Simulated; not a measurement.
# C8Co2Li2, a composed functional: a self-consistent calculation at fixed positions

Program: an electronic-structure code (development build), plane waves with its own PAW datasets. The cell is a known structure type with other elements put in, at an estimated volume. It was generated, and needn't be a real material.

## Input

Lengths are in Å, energies in eV and positions fractional. Keys for the starting density, mixing and convergence are left out.

```yaml
crystal:
  lattice:
    - [0.0, 4.892959, 0.0]
    - [4.892959, 0.0, 0.0]
    - [2.44648, 2.44648, -4.124098]
  atoms:
    - { symbol: C, position: [0.70283, 0.52337, 0.2738] }
    - { symbol: C, position: [0.52337, 0.02337, 0.2738] }
    - { symbol: C, position: [0.02337, 0.20283, 0.2738] }
    - { symbol: C, position: [0.20283, 0.70283, 0.2738] }
    - { symbol: C, position: [0.79717, 0.29717, 0.7262] }
    - { symbol: C, position: [0.97663, 0.79717, 0.7262] }
    - { symbol: C, position: [0.47663, 0.97663, 0.7262] }
    - { symbol: C, position: [0.29717, 0.47663, 0.7262] }
    - { symbol: Co, position: [0.25, 0.25, 0.5] }
    - { symbol: Co, position: [0.75, 0.75, 0.5] }
    - { symbol: Li, position: [0.0, 0.0, 0.0] }
    - { symbol: Li, position: [0.5, 0.5, 0.0] }
kpoints:
  mp_grid: { grid: [4, 4, 5], shift: [0.0, 0.0, 0.0] }
magnetization:
  spin_polarized: false
scf:
  occupations: { method: methfessel_paxton, width: 0.0492 }
  lower_state_search: "off"
hamiltonian:
  pseudopotentials: { kind: paw }
  xc:
    exchange: { pbe: { weight: 1.0, kappa: 0.855, mu: 0.2721 } }
    correlation: { pbe: { weight: 1.0, beta: 0.0824 } }
basis:
  ecutwfc: 420
```

## Result

- Free energy: -12698.4358 eV per cell, -1058.2030 eV per atom (its zero depends on the PAW datasets)
- Energy extrapolated to zero smearing: -12698.4359 eV per cell
- Valence electrons: 72
- k-points at the start of the run: 27
- Spin: not polarised

Electrons near each atom are the smooth valence density's integral over a sphere (radii in Å: C 1.06, Co 1.39, Li 1.40). The spheres may overlap, only waves up to 11 Å⁻¹ are summed, and the values aren't ionic charges.

| Atom | Electrons |
|---|---|
| C 1 | 3.38 |
| C 2 | 3.38 |
| C 3 | 3.38 |
| C 4 | 3.38 |
| C 5 | 3.38 |
| C 6 | 3.38 |
| C 7 | 3.38 |
| C 8 | 3.38 |
| Co 9 | 17.88 |
| Co 10 | 17.88 |
| Li 11 | 4.52 |
| Li 12 | 4.52 |

Long-wave Fourier components of the smooth valence density, as its integral over the cell times exp(-iG·r), in electrons:

| h k l | d, Å | Re | Im |
|---|---|---|---|
| 0 0 1 | 4.124 | -27.3 | 0.00 |
| 1 -1 0 | 3.460 | 25.1 | 0.00 |
| 1 1 1 | 3.460 | 25.1 | 0.00 |
| 1 1 0 | 2.651 | -19.3 | 0.00 |
| 1 1 2 | 2.651 | -19.3 | 0.00 |
| 1 -1 1 | 2.651 | -19.3 | 0.00 |
| 1 -1 -1 | 2.651 | -19.3 | 0.00 |
| 0 2 1 | 2.446 | 20.0 | 0.00 |
| 2 0 1 | 2.446 | 20.0 | 0.00 |
| 1 -2 0 | 2.115 | -5.05 | 0.00 |
| 2 -1 0 | 2.115 | 5.05 | 0.00 |
| 1 2 1 | 2.115 | 5.05 | 0.00 |
| 1 2 2 | 2.115 | 5.05 | 0.00 |
| 1 -2 -1 | 2.115 | -5.05 | 0.00 |

This state isn't known to be the ground state.
